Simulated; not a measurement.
# SiGe, a composed functional: a self-consistent calculation at fixed positions

Program: an electronic-structure code (development build), plane waves with its own PAW datasets. The cell is a known structure type with other elements put in, at an estimated volume, with no exact symmetry. It was generated, and needn't be a real material.

## Input

Lengths are in Å, energies in eV and positions fractional. Keys for the starting density, mixing and convergence are left out.

```yaml
crystal:
  lattice:
    - [0.11090195, 2.46748732, 2.5474312]
    - [2.69015186, 0.0770784, 2.58125376]
    - [2.65713044, 2.46828946, 0.11009882]
  atoms:
    - { symbol: Si, position: [0.006278, 0.999745, 0.984909] }
    - { symbol: Ge, position: [0.237635, 0.251107, 0.275874] }
kpoints:
  mp_grid: { grid: [6, 6, 6], shift: [0.0, 0.0, 0.5] }
magnetization:
  spin_polarized: false
scf:
  occupations: { method: fermi_dirac }
  lower_state_search: "off"
hamiltonian:
  pseudopotentials: { kind: paw }
  xc:
    exchange: { pbe: { weight: 1.0, kappa: 0.984, mu: 0.1408 } }
    correlation: pbe
basis:
  ecutwfc: 420
```

## Result

- Free energy: -4878.5803 eV per cell, -2439.2901 eV per atom (its zero depends on the PAW datasets)
- Energy extrapolated to zero smearing: -4878.5774 eV per cell
- Valence electrons: 18
- k-points at the start of the run: 108
- Spin: not polarised

Electrons near each atom are the smooth valence density's integral over a sphere (radii in Å: Si 1.40, Ge 1.40). The spheres may overlap, only waves up to 11 Å⁻¹ are summed, and the values aren't ionic charges.

| Atom | Electrons |
|---|---|
| Si 1 | 4.27 |
| Ge 2 | 13.90 |

Long-wave Fourier components of the smooth valence density, as its integral over the cell times exp(-iG·r), in electrons:

| h k l | d, Å | Re | Im |
|---|---|---|---|
| 1 1 1 | 3.018 | 2.05 | 9.83 |
| 0 1 0 | 2.894 | 0.95 | -9.55 |
| 1 0 0 | 2.852 | 1.71 | -9.48 |
| 0 0 1 | 2.849 | -0.57 | -9.25 |
| 0 1 1 | 2.614 | -8.11 | 1.60 |
| 1 1 0 | 2.506 | -8.08 | -0.62 |
| 1 0 1 | 2.428 | -7.96 | 0.78 |
| 1 2 1 | 1.861 | 6.77 | -0.68 |
| 1 1 2 | 1.806 | 6.33 | -1.69 |
| 2 1 1 | 1.770 | 6.48 | -0.09 |
| 1 0 -1 | 1.761 | 6.15 | 1.57 |
| 1 -1 0 | 1.753 | 6.33 | 0.55 |
| 0 1 -1 | 1.718 | 6.09 | 1.00 |
| 1 2 2 | 1.603 | -1.80 | -5.68 |

This state isn't known to be the ground state.
